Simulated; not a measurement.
# Fe2PrGe2, PBE: a self-consistent calculation at fixed positions

Program: an electronic-structure code (development build), plane waves with its own PAW datasets. The cell is strained, with displaced atoms. It was generated, and needn't be a real material.

## Input

Lengths are in Å, energies in eV and positions fractional. Keys for the starting density, mixing and convergence are left out.

```yaml
crystal:
  lattice:
    - [-0.038178, 4.044343, -0.028179]
    - [3.972012, -0.038178, 0.024222]
    - [1.935438, 2.039705, -5.303099]
  atoms:
    - { symbol: Fe, position: [0.773739, 0.295633, 0.548129] }
    - { symbol: Fe, position: [0.261235, 0.765789, 0.466052] }
    - { symbol: Pr, position: [0.996994, 0.991221, 0.969128] }
    - { symbol: Ge, position: [0.460299, 0.390687, 0.225403] }
    - { symbol: Ge, position: [0.572745, 0.648649, 0.781473] }
kpoints:
  mp_grid: { grid: [5, 5, 4], shift: [0.0, 0.5, 0.0] }
magnetization:
  spin_polarized: true
scf:
  occupations: { method: fermi_dirac }
hamiltonian:
  pseudopotentials: { kind: paw }
  xc: pbe
basis:
  ecutwfc: 420
```

## Result

- Free energy: -24486.5357 eV per cell, -4897.3071 eV per atom (its zero depends on the PAW datasets)
- Energy extrapolated to zero smearing: -24486.3897 eV per cell
- Valence electrons: 73
- k-points at the start of the run: 51
- Spin: collinear
- Total spin moment of the cell: about 2.2 μB

Electrons near each atom are the smooth valence density's integral over a sphere (radii in Å: Fe 1.40, Pr 1.40, Ge 1.40). The spheres may overlap, only waves up to 11 Å⁻¹ are summed, and the values aren't ionic charges. The spin moments are the program's own, from other spheres that don't overlap.

| Atom | Electrons | Spin moment, μB |
|---|---|---|
| Fe 1 | 15.75 | 2.06 |
| Fe 2 | 15.68 | 2.22 |
| Pr 3 | 10.57 | -1.91 |
| Ge 4 | 13.32 | -0.03 |
| Ge 5 | 13.46 | -0.02 |

Long-wave Fourier components of the smooth valence density, as the integral over the cell of the density times exp(-iG·r), in electrons:

| h k l | d, Å | Re | Im |
|---|---|---|---|
| 0 0 1 | 5.301 | -13.7 | 3.02 |
| 1 0 1 | 3.795 | -11.1 | 4.14 |
| 1 0 0 | 3.761 | -11.9 | 2.18 |
| 0 1 0 | 3.733 | -9.83 | 2.72 |
| 0 1 1 | 3.704 | -2.20 | 2.36 |
| 1 -1 0 | 2.861 | -0.05 | -1.69 |
| 1 1 1 | 2.807 | 3.33 | 3.81 |
| 1 0 2 | 2.679 | 29.0 | -2.39 |
| 0 1 -1 | 2.655 | 11.7 | -1.19 |
| 0 0 2 | 2.650 | 5.57 | 0.84 |
| 1 0 -1 | 2.643 | 12.2 | -1.35 |
| 0 1 2 | 2.624 | -0.60 | 4.17 |
| 1 -1 1 | 2.537 | 19.3 | 1.43 |
| 1 -1 -1 | 2.498 | 33.3 | 1.97 |

This state isn't known to be the ground state. An open f shell has many self-consistent states, and a run often ends in a higher one.
